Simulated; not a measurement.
# EuF3Cs, LDA +U with spin-orbit coupling: a self-consistent calculation at fixed positions

Program: an electronic-structure code (development build), plane waves with its own PAW datasets. The cell is a known structure type with other elements put in, at an estimated volume. It was generated, and needn't be a real material.

## Input

Lengths are in Å, energies in eV and positions fractional. Keys for the starting density, mixing and convergence are left out.

```yaml
crystal:
  lattice:
    - [4.96300534, 0.0, 0.0]
    - [0.0, 4.96300534, 0.0]
    - [0.0, 0.0, 4.96300534]
  atoms:
    - { symbol: Eu, position: [0.0, 0.0, 0.0] }
    - { symbol: F, position: [0.5, 0.0, 0.0] }
    - { symbol: F, position: [0.0, 0.5, 0.0] }
    - { symbol: F, position: [0.0, 0.0, 0.5] }
    - { symbol: Cs, position: [0.5, 0.5, 0.5] }
kpoints:
  mp_grid: { grid: [4, 4, 4], shift: [0.0, 0.0, 0.0] }
magnetization:
  noncollinear: true
  spin_orbit: true
scf:
  occupations: { method: fermi_dirac, width: 0.0248 }
hamiltonian:
  pseudopotentials: { kind: paw_fr }
  xc: lda
  hubbard:
    projectors: all-electron-ortho-atomic
    sites: [{ species: Eu, l: f, u: 2.69, j: 0.35 }]
basis:
  ecutwfc: 420
```

## Result

- Free energy: -16467.4559 eV per cell, -3293.4912 eV per atom (its zero depends on the PAW datasets)
- Energy extrapolated to zero smearing: -16467.4383 eV per cell
- Valence electrons: 47
- k-points at the start of the run: 36 (the crystal's symmetry wasn't imposed)
- Spin: spinor wavefunctions, with every site's spin moment under 0.01 μB

Electrons near each atom are the smooth valence density's integral over a sphere (radii in Å: Eu 1.40, F 0.96, Cs 1.40). The spheres may overlap, only waves up to 11 Å⁻¹ are summed, and the values aren't ionic charges.

| Atom | Electrons |
|---|---|
| Eu 1 | 14.64 |
| F 2 | 6.64 |
| F 3 | 6.64 |
| F 4 | 6.64 |
| Cs 5 | 6.65 |

Eigenvalues of the Hubbard occupation matrices (spin and orbital together):

- Eu 1 4f: 0.00 0.00 0.00 0.00 0.01 0.01 0.33 0.33 1.00 1.00 1.00 1.00 1.00 1.00

Long-wave Fourier components of the smooth valence density, as its integral over the cell times exp(-iG·r), in electrons:

| h k l | d, Å | Re | Im |
|---|---|---|---|
| 0 0 1 | 4.963 | 14.0 | 0.00 |
| 0 1 0 | 4.963 | 14.0 | 0.00 |
| 1 0 0 | 4.963 | 14.0 | 0.00 |
| 0 1 1 | 3.509 | 8.90 | 0.00 |
| 0 1 -1 | 3.509 | 8.90 | 0.00 |
| 1 0 1 | 3.509 | 8.90 | 0.00 |
| 1 0 -1 | 3.509 | 8.90 | 0.00 |
| 1 1 0 | 3.509 | 8.90 | 0.00 |
| 1 -1 0 | 3.509 | 8.90 | 0.00 |
| 1 1 1 | 2.865 | -9.48 | 0.00 |
| 1 1 -1 | 2.865 | -9.49 | 0.00 |
| 1 -1 1 | 2.865 | -9.49 | 0.00 |
| 1 -1 -1 | 2.865 | -9.49 | 0.00 |
| 0 0 2 | 2.482 | 24.5 | 0.00 |

A later search on this cell and these settings reached a lower state, so the state above isn't the ground state.
